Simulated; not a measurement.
# H6O4Li2, r2SCAN: a self-consistent calculation at fixed positions

Program: an electronic-structure code (development build), plane waves with its own PAW datasets. The cell matches entry 2106174 of the Crystallography Open Database, at 1.014 times its volume per atom.

## Input

Lengths are in Å, energies in eV and positions fractional. Keys for the starting density, mixing and convergence are left out.

```yaml
crystal:
  lattice:
    - [3.702439, 4.149545, 0.0]
    - [3.702439, -4.149545, 0.0]
    - [1.111957, 0.0, -3.006029]
  atoms:
    - { symbol: H, position: [0.225, 0.989, 0.996] }
    - { symbol: H, position: [0.011, 0.775, 0.004] }
    - { symbol: H, position: [0.775, 0.011, 0.004] }
    - { symbol: H, position: [0.989, 0.225, 0.996] }
    - { symbol: O, position: [0.2066, 0.7934, 0.0] }
    - { symbol: O, position: [0.7934, 0.2066, 0.0] }
    - { symbol: Li, position: [0.3474, 0.6526, 0.5] }
    - { symbol: Li, position: [0.6526, 0.3474, 0.5] }
    - { symbol: H, position: [0.237, 0.237, 0.369] }
    - { symbol: H, position: [0.763, 0.763, 0.631] }
    - { symbol: O, position: [0.2857, 0.2857, 0.6048] }
    - { symbol: O, position: [0.7143, 0.7143, 0.3952] }
kpoints:
  mp_grid: { grid: [4, 4, 6], shift: [0.0, 0.0, 0.0] }
magnetization:
  spin_polarized: false
scf:
  occupations: { method: fermi_dirac, width: 0.0245 }
  lower_state_search: "off"
hamiltonian:
  pseudopotentials: { kind: paw }
  xc: r2scan
basis:
  ecutwfc: 500
```

## Result

- Free energy: -2784.5177 eV per cell, -232.0431 eV per atom (its zero depends on the PAW datasets)
- Energy extrapolated to zero smearing: -2784.5177 eV per cell
- Valence electrons: 36
- k-points at the start of the run: 34
- Spin: not polarised

Electrons near each atom are the smooth valence density's integral over a sphere (radii in Å: H 0.66, O 0.95, Li 1.40). The spheres may overlap, only waves up to 11 Å⁻¹ are summed, and the values aren't ionic charges.

| Atom | Electrons |
|---|---|
| H 1 | 0.82 |
| H 2 | 0.82 |
| H 3 | 0.82 |
| H 4 | 0.82 |
| O 5 | 5.89 |
| O 6 | 5.89 |
| Li 7 | 3.54 |
| Li 8 | 3.54 |
| H 9 | 1.13 |
| H 10 | 1.13 |
| O 11 | 5.88 |
| O 12 | 5.88 |

Long-wave Fourier components of the smooth valence density, as its integral over the cell times exp(-iG·r), in electrons:

| h k l | d, Å | Re | Im |
|---|---|---|---|
| 0 1 0 | 5.326 | -0.46 | 0.00 |
| 1 0 0 | 5.326 | -0.46 | 0.00 |
| 1 -1 0 | 4.149 | 1.66 | 0.00 |
| 1 1 0 | 3.473 | 4.30 | 0.00 |
| 0 0 1 | 3.006 | -0.92 | 0.00 |
| 0 1 1 | 2.979 | 12.1 | 0.00 |
| 1 0 1 | 2.979 | 12.1 | 0.00 |
| 1 1 1 | 2.805 | 10.2 | 0.00 |
| 0 2 0 | 2.663 | -16.8 | 0.00 |
| 2 0 0 | 2.663 | -16.8 | 0.00 |
| 1 -2 0 | 2.570 | -5.18 | 0.00 |
| 2 -1 0 | 2.570 | -5.18 | 0.00 |
| 1 -1 1 | 2.434 | -11.9 | 0.00 |
| 1 -1 -1 | 2.434 | -11.9 | 0.00 |

This state isn't known to be the ground state.
